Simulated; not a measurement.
# Ge2La2Au2, r2SCAN: a self-consistent calculation at fixed positions

Program: an electronic-structure code (development build), plane waves with its own PAW datasets. The cell is a crystal's, with a point defect. It was generated, and needn't be a real material.

## Input

Lengths are in Å, energies in eV and positions fractional. Keys for the starting density, mixing and convergence are left out.

```yaml
crystal:
  lattice:
    - [4.613466, 0.042168, 0.116999]
    - [-2.270214, 3.968666, -0.131827]
    - [0.213978, -0.154854, 8.093976]
  atoms:
    - { symbol: Ge, position: [0.000302, 0.014585, 0.008805] }
    - { symbol: La, position: [0.002896, 0.024374, 0.506991] }
    - { symbol: Au, position: [0.347056, 0.669717, 0.247669] }
    - { symbol: Au, position: [0.673514, 0.32275, 0.747455] }
    - { symbol: Ge, position: [0.332943, 0.66959, 0.777229] }
    - { symbol: La, position: [0.65953, 0.336216, 0.271563] }
kpoints:
  mp_grid: { grid: [5, 5, 3], shift: [0.5, 0.5, 0.0] }
magnetization:
  spin_polarized: false
scf:
  occupations: { method: fermi_dirac, width: 0.0975 }
  lower_state_search: "off"
hamiltonian:
  pseudopotentials: { kind: paw }
  xc: r2scan
basis:
  ecutwfc: 500
```

## Result

- Free energy: -47462.3271 eV per cell, -7910.3878 eV per atom (its zero depends on the PAW datasets)
- Energy extrapolated to zero smearing: -47462.2547 eV per cell
- Valence electrons: 88
- k-points at the start of the run: 38
- Spin: not polarised

Electrons near each atom are the smooth valence density's integral over a sphere (radii in Å: Ge 1.40, La 1.40, Au 1.40). The spheres may overlap, only waves up to 11 Å⁻¹ are summed, and the values aren't ionic charges.

| Atom | Electrons |
|---|---|
| Ge 1 | 12.53 |
| La 2 | 8.23 |
| Au 3 | 18.17 |
| Au 4 | 17.88 |
| Ge 5 | 12.73 |
| La 6 | 8.58 |

Long-wave Fourier components of the smooth valence density, as the integral over the cell of the density times exp(-iG·r), in electrons:

| h k l | d, Å | Re | Im |
|---|---|---|---|
| 0 0 1 | 8.082 | 4.79 | 3.38 |
| 0 0 2 | 4.041 | -28.2 | 2.69 |
| 1 0 0 | 4.024 | -6.61 | -3.80 |
| 0 1 0 | 3.987 | -4.81 | 2.42 |
| 1 -1 0 | 3.956 | -6.32 | 7.33 |
| 1 -1 1 | 3.646 | 14.3 | -2.75 |
| 1 0 1 | 3.641 | -4.75 | -3.73 |
| 0 1 -1 | 3.631 | -5.43 | 4.60 |
| 1 0 -1 | 3.565 | 14.5 | -1.10 |
| 0 1 1 | 3.523 | 15.2 | 0.09 |
| 1 -1 -1 | 3.467 | -4.27 | 8.24 |
| 1 -1 2 | 2.922 | 29.4 | -7.10 |
| 0 1 -2 | 2.894 | 31.8 | -2.71 |
| 1 0 2 | 2.890 | 33.1 | 0.64 |

This state isn't known to be the ground state.
